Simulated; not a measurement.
# RbZn4As3, r2SCAN: a self-consistent calculation at fixed positions

Program: an electronic-structure code (development build), plane waves with its own PAW datasets. The cell is a known structure type with other elements put in, at an estimated volume. It was generated, and needn't be a real material.

## Input

Lengths are in Å, energies in eV and positions fractional. Keys for the starting density, mixing and convergence are left out.

```yaml
crystal:
  lattice:
    - [4.109053, 0.0, 0.0]
    - [0.0, 4.109053, 0.0]
    - [0.0, 0.0, 10.19241]
  atoms:
    - { symbol: Rb, position: [0.0, 0.0, 0.5] }
    - { symbol: Zn, position: [0.0, 0.5, 0.15773] }
    - { symbol: Zn, position: [0.5, 0.0, 0.15773] }
    - { symbol: Zn, position: [0.0, 0.5, 0.84227] }
    - { symbol: Zn, position: [0.5, 0.0, 0.84227] }
    - { symbol: As, position: [0.5, 0.5, 0.28642] }
    - { symbol: As, position: [0.5, 0.5, 0.71358] }
    - { symbol: As, position: [0.0, 0.0, 0.0] }
kpoints:
  mp_grid: { grid: [5, 5, 2], shift: [0.5, 0.5, 0.5] }
magnetization:
  spin_polarized: false
scf:
  occupations: { method: fermi_dirac }
  lower_state_search: "off"
hamiltonian:
  pseudopotentials: { kind: paw }
  xc: r2scan
basis:
  ecutwfc: 500
```

## Result

- Free energy: -31177.5528 eV per cell, -3897.1941 eV per atom (its zero depends on the PAW datasets)
- Energy extrapolated to zero smearing: -31177.5525 eV per cell
- Valence electrons: 102
- k-points at the start of the run: 6
- Spin: not polarised

Electrons near each atom are the smooth valence density's integral over a sphere (radii in Å: Rb 1.40, Zn 1.40, As 1.40). The spheres may overlap, only waves up to 11 Å⁻¹ are summed, and the values aren't ionic charges.

| Atom | Electrons |
|---|---|
| Rb 1 | 7.42 |
| Zn 2 | 11.37 |
| Zn 3 | 11.37 |
| Zn 4 | 11.37 |
| Zn 5 | 11.37 |
| As 6 | 14.28 |
| As 7 | 14.28 |
| As 8 | 14.40 |

Long-wave Fourier components of the smooth valence density, as its integral over the cell times exp(-iG·r), in electrons:

| h k l | d, Å | Re | Im |
|---|---|---|---|
| 0 0 1 | 10.192 | 24.9 | 0.00 |
| 0 0 2 | 5.096 | -20.4 | 0.00 |
| 0 1 0 | 4.109 | -6.46 | 0.00 |
| 1 0 0 | 4.109 | -6.46 | 0.00 |
| 0 1 1 | 3.811 | 11.5 | 0.00 |
| 0 1 -1 | 3.811 | 11.5 | 0.00 |
| 1 0 1 | 3.811 | 11.5 | 0.00 |
| 1 0 -1 | 3.811 | 11.5 | 0.00 |
| 0 0 3 | 3.397 | -15.4 | 0.00 |
| 0 1 2 | 3.199 | 33.9 | 0.00 |
| 0 1 -2 | 3.199 | 33.9 | 0.00 |
| 1 0 2 | 3.199 | 33.9 | 0.00 |
| 1 0 -2 | 3.199 | 33.9 | 0.00 |
| 1 1 0 | 2.905 | 0.60 | 0.00 |

This state isn't known to be the ground state.
